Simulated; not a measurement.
# Ru4Ge4Lu4, a composed functional: a self-consistent calculation at fixed positions

Program: an electronic-structure code (development build), plane waves with its own PAW datasets. The cell is strained, with displaced atoms. It was generated, and needn't be a real material.

## Input

Lengths are in Å, energies in eV and positions fractional. Keys for the starting density, mixing and convergence are left out.

```yaml
crystal:
  lattice:
    - [6.915899, 0.002082, -0.012858]
    - [0.00129, 4.2775, -0.013965]
    - [-0.01367, -0.023952, 7.300083]
  atoms:
    - { symbol: Ru, position: [0.166154, 0.272535, 0.572104] }
    - { symbol: Ru, position: [0.34847, 0.789262, 0.04801] }
    - { symbol: Ru, position: [0.606096, 0.250046, 0.951172] }
    - { symbol: Ru, position: [0.832451, 0.763212, 0.428734] }
    - { symbol: Ge, position: [0.80549, 0.243654, 0.620408] }
    - { symbol: Ge, position: [0.720911, 0.777713, 0.138869] }
    - { symbol: Ge, position: [0.300174, 0.272116, 0.865414] }
    - { symbol: Ge, position: [0.200256, 0.773469, 0.392629] }
    - { symbol: Lu, position: [0.488039, 0.212586, 0.296976] }
    - { symbol: Lu, position: [0.003274, 0.750392, 0.810197] }
    - { symbol: Lu, position: [0.986986, 0.233558, 0.207086] }
    - { symbol: Lu, position: [0.5233, 0.756749, 0.68474] }
kpoints:
  mp_grid: { grid: [3, 4, 3], shift: [0.0, 0.0, 0.0] }
magnetization:
  spin_polarized: false
scf:
  occupations: { method: fermi_dirac }
  lower_state_search: "off"
hamiltonian:
  pseudopotentials: { kind: paw }
  xc: { exchange: r2scan, correlation: pbesol }
basis:
  ecutwfc: 500
```

## Result

- Free energy: -99854.8526 eV per cell, -8321.2377 eV per atom (its zero depends on the PAW datasets)
- Energy extrapolated to zero smearing: -99854.7313 eV per cell
- Valence electrons: 220
- k-points at the start of the run: 19
- Spin: not polarised

Electrons near each atom are the smooth valence density's integral over a sphere (radii in Å: Ru 1.40, Ge 1.40, Lu 1.40). The spheres may overlap, only waves up to 11 Å⁻¹ are summed, and the values aren't ionic charges.

| Atom | Electrons |
|---|---|
| Ru 1 | 15.45 |
| Ru 2 | 15.34 |
| Ru 3 | 15.48 |
| Ru 4 | 15.51 |
| Ge 5 | 13.32 |
| Ge 6 | 13.55 |
| Ge 7 | 13.75 |
| Ge 8 | 13.32 |
| Lu 9 | 23.07 |
| Lu 10 | 22.92 |
| Lu 11 | 22.98 |
| Lu 12 | 22.98 |

Long-wave Fourier components of the smooth valence density, as its integral over the cell times exp(-iG·r), in electrons:

| h k l | d, Å | Re | Im |
|---|---|---|---|
| 0 0 1 | 7.300 | -2.28 | -1.02 |
| 1 0 0 | 6.916 | -3.12 | 0.50 |
| 1 0 -1 | 5.030 | -15.7 | -1.25 |
| 1 0 1 | 5.011 | -6.10 | -3.41 |
| 0 1 0 | 4.277 | 12.6 | 0.17 |
| 0 1 -1 | 3.701 | 25.4 | 9.31 |
| 0 1 1 | 3.680 | -23.6 | -12.0 |
| 0 0 2 | 3.650 | -26.6 | -0.20 |
| 1 1 0 | 3.639 | -10.5 | 5.35 |
| 1 -1 0 | 3.637 | 1.70 | -1.27 |
| 2 0 0 | 3.458 | 26.0 | 2.30 |
| 1 1 -1 | 3.267 | 7.62 | 6.19 |
| 1 -1 1 | 3.260 | -6.60 | -4.51 |
| 1 -1 -1 | 3.251 | -2.67 | -11.8 |

This state isn't known to be the ground state.
